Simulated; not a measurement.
# Pd4Lu4Pb2, PBE: a self-consistent calculation at fixed positions

Program: an electronic-structure code (development build), plane waves with its own PAW datasets. The cell is strained, with displaced atoms. It was generated, and needn't be a real material.

## Input

Lengths are in Å, energies in eV and positions fractional. Keys for the starting density, mixing and convergence are left out.

```yaml
crystal:
  lattice:
    - [7.625267, -0.101, 0.149536]
    - [-0.101, 7.596245, -0.075425]
    - [0.069197, -0.034903, 3.573925]
  atoms:
    - { symbol: Pd, position: [0.370786, 0.873334, 0.004412] }
    - { symbol: Pd, position: [0.137569, 0.370528, 0.016333] }
    - { symbol: Pd, position: [0.630974, 0.124837, 0.966281] }
    - { symbol: Pd, position: [0.876574, 0.624892, 0.998873] }
    - { symbol: Lu, position: [0.165022, 0.682735, 0.484744] }
    - { symbol: Lu, position: [0.334095, 0.168693, 0.513556] }
    - { symbol: Lu, position: [0.832928, 0.343609, 0.512824] }
    - { symbol: Lu, position: [0.674499, 0.831322, 0.50828] }
    - { symbol: Pb, position: [0.996761, 0.995739, 0.982839] }
    - { symbol: Pb, position: [0.491962, 0.483475, 0.984479] }
kpoints:
  mp_grid: { grid: [3, 3, 5], shift: [0.5, 0.0, 0.5] }
magnetization:
  spin_polarized: false
scf:
  occupations: { method: fermi_dirac }
  lower_state_search: "off"
hamiltonian:
  pseudopotentials: { kind: paw }
  xc: pbe
basis:
  ecutwfc: 420
```

## Result

- Free energy: -110641.5932 eV per cell, -11064.1593 eV per atom (its zero depends on the PAW datasets)
- Energy extrapolated to zero smearing: -110641.5255 eV per cell
- Valence electrons: 200
- k-points at the start of the run: 23
- Spin: not polarised

Electrons near each atom are the smooth valence density's integral over a sphere (radii in Å: Pd 1.40, Lu 1.40, Pb 1.40). The spheres may overlap, only waves up to 11 Å⁻¹ are summed, and the values aren't ionic charges.

| Atom | Electrons |
|---|---|
| Pd 1 | 17.46 |
| Pd 2 | 17.44 |
| Pd 3 | 17.47 |
| Pd 4 | 17.48 |
| Lu 5 | 22.96 |
| Lu 6 | 22.96 |
| Lu 7 | 22.94 |
| Lu 8 | 22.92 |
| Pb 9 | 12.17 |
| Pb 10 | 12.16 |

Long-wave Fourier components of the smooth valence density, as its integral over the cell times exp(-iG·r), in electrons:

| h k l | d, Å | Re | Im |
|---|---|---|---|
| 1 0 0 | 7.619 | 0.99 | -0.52 |
| 0 1 0 | 7.593 | 0.58 | 0.69 |
| 1 -1 0 | 5.449 | -27.6 | -4.93 |
| 1 1 0 | 5.310 | -28.9 | 2.67 |
| 2 0 0 | 3.809 | -25.0 | 2.37 |
| 0 2 0 | 3.797 | -23.1 | 5.77 |
| 0 0 1 | 3.571 | -5.05 | 5.27 |
| 2 -1 0 | 3.441 | -19.4 | -2.03 |
| 1 -2 0 | 3.434 | 16.0 | 4.75 |
| 2 1 0 | 3.370 | 17.8 | -3.25 |
| 1 2 0 | 3.363 | -17.2 | 4.63 |
| 1 0 1 | 3.283 | -6.17 | -5.30 |
| 0 1 -1 | 3.256 | -4.70 | -5.59 |
| 0 1 1 | 3.208 | 4.21 | 1.63 |

This state isn't known to be the ground state.
